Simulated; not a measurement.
# V4O6, PBE: a self-consistent calculation at fixed positions

Program: an electronic-structure code (development build), plane waves with its own PAW datasets. The cell matches entry 1011066 of the Crystallography Open Database, at 1.000 times its volume per atom.

## Input

Lengths are in Å, energies in eV and positions fractional. Keys for the starting density, mixing and convergence are left out.

```yaml
crystal:
  lattice:
    - [5.46, 0.0, 0.0]
    - [3.22317, 4.40713, 0.0]
    - [3.22317, 1.63591, 4.09226]
  atoms:
    - { symbol: V, position: [0.1, 0.1, 0.1], spin: 2.0 }
    - { symbol: V, position: [0.4, 0.4, 0.4], spin: 2.0 }
    - { symbol: V, position: [0.9, 0.9, 0.9], spin: 2.0 }
    - { symbol: V, position: [0.6, 0.6, 0.6], spin: 2.0 }
    - { symbol: O, position: [0.7, 0.8, 0.25] }
    - { symbol: O, position: [0.25, 0.7, 0.8] }
    - { symbol: O, position: [0.8, 0.25, 0.7] }
    - { symbol: O, position: [0.3, 0.2, 0.75] }
    - { symbol: O, position: [0.75, 0.3, 0.2] }
    - { symbol: O, position: [0.2, 0.75, 0.3] }
kpoints:
  mp_grid: { grid: [5, 5, 5], shift: [0.0, 0.0, 0.0] }
magnetization:
  spin_polarized: true
scf:
  occupations: { method: methfessel_paxton, width: 0.011 }
hamiltonian:
  pseudopotentials: { kind: paw }
  xc: pbe
total_charge: -1
basis:
  ecutwfc: 420
```

## Result

- Free energy: -15013.0318 eV per cell, -1501.3032 eV per atom (its zero depends on the PAW datasets)
- Energy extrapolated to zero smearing: -15013.0317 eV per cell
- Valence electrons: 89
- k-points at the start of the run: 19
- Spin: collinear, with every site's spin moment under 0.01 μB

Electrons near each atom are the smooth valence density's integral over a sphere (radii in Å: V 1.40, O 0.95). The spheres may overlap, only waves up to 11 Å⁻¹ are summed, and the values aren't ionic charges.

| Atom | Electrons |
|---|---|
| V 1 | 17.90 |
| V 2 | 17.90 |
| V 3 | 17.90 |
| V 4 | 17.90 |
| O 5 | 6.61 |
| O 6 | 6.61 |
| O 7 | 6.61 |
| O 8 | 6.61 |
| O 9 | 6.61 |
| O 10 | 6.61 |

Long-wave Fourier components of the smooth valence density, as its integral over the cell times exp(-iG·r), in electrons:

| h k l | d, Å | Re | Im |
|---|---|---|---|
| 0 1 1 | 3.649 | 20.7 | 0.00 |
| 1 0 1 | 3.649 | 20.7 | 0.00 |
| 1 1 0 | 3.649 | 20.7 | 0.00 |
| 1 1 2 | 2.705 | -32.6 | 0.00 |
| 1 2 1 | 2.705 | -32.6 | 0.00 |
| 2 1 1 | 2.705 | -32.6 | 0.00 |
| 0 1 -1 | 2.471 | 20.9 | 0.00 |
| 1 0 -1 | 2.471 | 20.9 | 0.00 |
| 1 -1 0 | 2.471 | 20.9 | 0.00 |
| 2 2 2 | 2.328 | -44.1 | 0.00 |
| 0 1 2 | 2.183 | -8.38 | 0.00 |
| 0 2 1 | 2.183 | 8.38 | 0.00 |
| 1 0 2 | 2.183 | 8.38 | 0.00 |
| 1 2 0 | 2.183 | -8.38 | 0.00 |

This state isn't known to be the ground state.
